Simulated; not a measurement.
# CdCe, a composed functional: a self-consistent calculation at fixed positions

Program: an electronic-structure code (development build), plane waves with its own PAW datasets. The cell matches entry 9008810 of the Crystallography Open Database, at 1.030 times its volume per atom.

## Input

Lengths are in Å, energies in eV and positions fractional. Keys for the starting density, mixing and convergence are left out.

```yaml
crystal:
  lattice:
    - [3.898569, 0.0, 0.0]
    - [0.0, 3.898569, 0.0]
    - [0.0, 0.0, 3.898569]
  atoms:
    - { symbol: Cd, position: [0.0, 0.0, 0.0] }
    - { symbol: Ce, position: [0.5, 0.5, 0.5] }
kpoints:
  mp_grid: { grid: [5, 5, 5], shift: [0.5, 0.5, 0.5] }
magnetization:
  spin_polarized: false
scf:
  occupations: { method: fermi_dirac }
  lower_state_search: standard
hamiltonian:
  pseudopotentials: { kind: paw }
  xc: { exchange: r2scan, correlation: pbe }
basis:
  ecutwfc: 500
```

## Result

- Free energy: -14856.8304 eV per cell, -7428.4152 eV per atom (its zero depends on the PAW datasets)
- Energy extrapolated to zero smearing: -14856.7257 eV per cell
- Valence electrons: 32
- k-points at the start of the run: 10
- Spin: not polarised

Electrons near each atom are the smooth valence density's integral over a sphere (radii in Å: Cd 1.40, Ce 1.40). The spheres may overlap, only waves up to 11 Å⁻¹ are summed, and the values aren't ionic charges.

| Atom | Electrons |
|---|---|
| Cd 1 | 18.78 |
| Ce 2 | 9.24 |

Long-wave Fourier components of the smooth valence density, as its integral over the cell times exp(-iG·r), in electrons:

| h k l | d, Å | Re | Im |
|---|---|---|---|
| 0 0 1 | 3.899 | 9.19 | 0.00 |
| 0 1 0 | 3.899 | 9.19 | 0.00 |
| 1 0 0 | 3.899 | 9.19 | 0.00 |
| 0 1 1 | 2.757 | 16.5 | 0.00 |
| 0 1 -1 | 2.757 | 16.5 | 0.00 |
| 1 0 1 | 2.757 | 16.5 | 0.00 |
| 1 0 -1 | 2.757 | 16.5 | 0.00 |
| 1 1 0 | 2.757 | 16.5 | 0.00 |
| 1 -1 0 | 2.757 | 16.5 | 0.00 |
| 1 1 1 | 2.251 | 8.03 | 0.00 |
| 1 1 -1 | 2.251 | 8.03 | 0.00 |
| 1 -1 1 | 2.251 | 8.03 | 0.00 |
| 1 -1 -1 | 2.251 | 8.03 | 0.00 |
| 0 0 2 | 1.949 | 10.3 | 0.00 |

This state isn't known to be the ground state.
